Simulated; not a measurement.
# Cs3CeF6, PBE: a self-consistent calculation at fixed positions

Program: an electronic-structure code (development build), plane waves with its own PAW datasets. The cell is disordered. It was generated, and needn't be a real material.

## Input

Lengths are in Å, energies in eV and positions fractional. Keys for the starting density, mixing and convergence are left out.

```yaml
crystal:
  lattice:
    - [6.777303, -1.072574, -0.365707]
    - [0.1975, 5.702111, -1.195814]
    - [0.24516, 0.39541, 7.058156]
  atoms:
    - { symbol: Cs, position: [0.188128, 0.97361, 0.905213] }
    - { symbol: Cs, position: [0.02357, 0.521963, 0.38781] }
    - { symbol: Cs, position: [0.678876, 0.019919, 0.602225] }
    - { symbol: Ce, position: [0.517596, 0.57102, 0.152265] }
    - { symbol: F, position: [0.871783, 0.656361, 0.018734] }
    - { symbol: F, position: [0.470637, 0.13953, 0.250273] }
    - { symbol: F, position: [0.534265, 0.53671, 0.764591] }
    - { symbol: F, position: [0.283812, 0.457175, 0.831625] }
    - { symbol: F, position: [0.853599, 0.243047, 0.986065] }
    - { symbol: F, position: [0.296274, 0.909607, 0.297874] }
kpoints:
  mp_grid: { grid: [3, 3, 3], shift: [0.5, 0.5, 0.5] }
magnetization:
  spin_polarized: false
scf:
  occupations: { method: fermi_dirac }
  lower_state_search: "off"
hamiltonian:
  pseudopotentials: { kind: paw }
  xc: pbe
basis:
  ecutwfc: 420
```

## Result

- Free energy: -28441.7803 eV per cell, -2844.1780 eV per atom (its zero depends on the PAW datasets)
- Energy extrapolated to zero smearing: -28441.5547 eV per cell
- Valence electrons: 81
- k-points at the start of the run: 14
- Spin: not polarised

Electrons near each atom are the smooth valence density's integral over a sphere (radii in Å: Cs 1.40, Ce 1.40, F 0.96). The spheres may overlap, only waves up to 11 Å⁻¹ are summed, and the values aren't ionic charges.

| Atom | Electrons |
|---|---|
| Cs 1 | 6.69 |
| Cs 2 | 6.68 |
| Cs 3 | 6.67 |
| Ce 4 | 9.10 |
| F 5 | 6.61 |
| F 6 | 6.66 |
| F 7 | 6.62 |
| F 8 | 6.63 |
| F 9 | 6.62 |
| F 10 | 6.67 |

Long-wave Fourier components of the smooth valence density, as its integral over the cell times exp(-iG·r), in electrons:

| h k l | d, Å | Re | Im |
|---|---|---|---|
| 0 0 1 | 6.988 | 16.3 | -4.79 |
| 1 0 0 | 6.824 | -10.6 | -2.72 |
| 0 1 0 | 5.727 | -8.02 | 1.82 |
| 1 0 -1 | 4.995 | 5.86 | -1.42 |
| 0 1 -1 | 4.804 | -11.0 | 5.01 |
| 1 0 1 | 4.777 | 0.26 | 4.60 |
| 1 -1 0 | 4.655 | -2.38 | -4.51 |
| 1 1 0 | 4.160 | 3.47 | -2.73 |
| 0 1 1 | 4.131 | -5.76 | -6.99 |
| 1 -1 1 | 4.054 | -3.31 | 8.98 |
| 1 1 -1 | 3.814 | 14.3 | -15.4 |
| 1 -1 -1 | 3.717 | 22.3 | -15.9 |
| 0 0 2 | 3.494 | -6.84 | 7.59 |
| 2 0 0 | 3.412 | 2.54 | 8.95 |

This state isn't known to be the ground state.
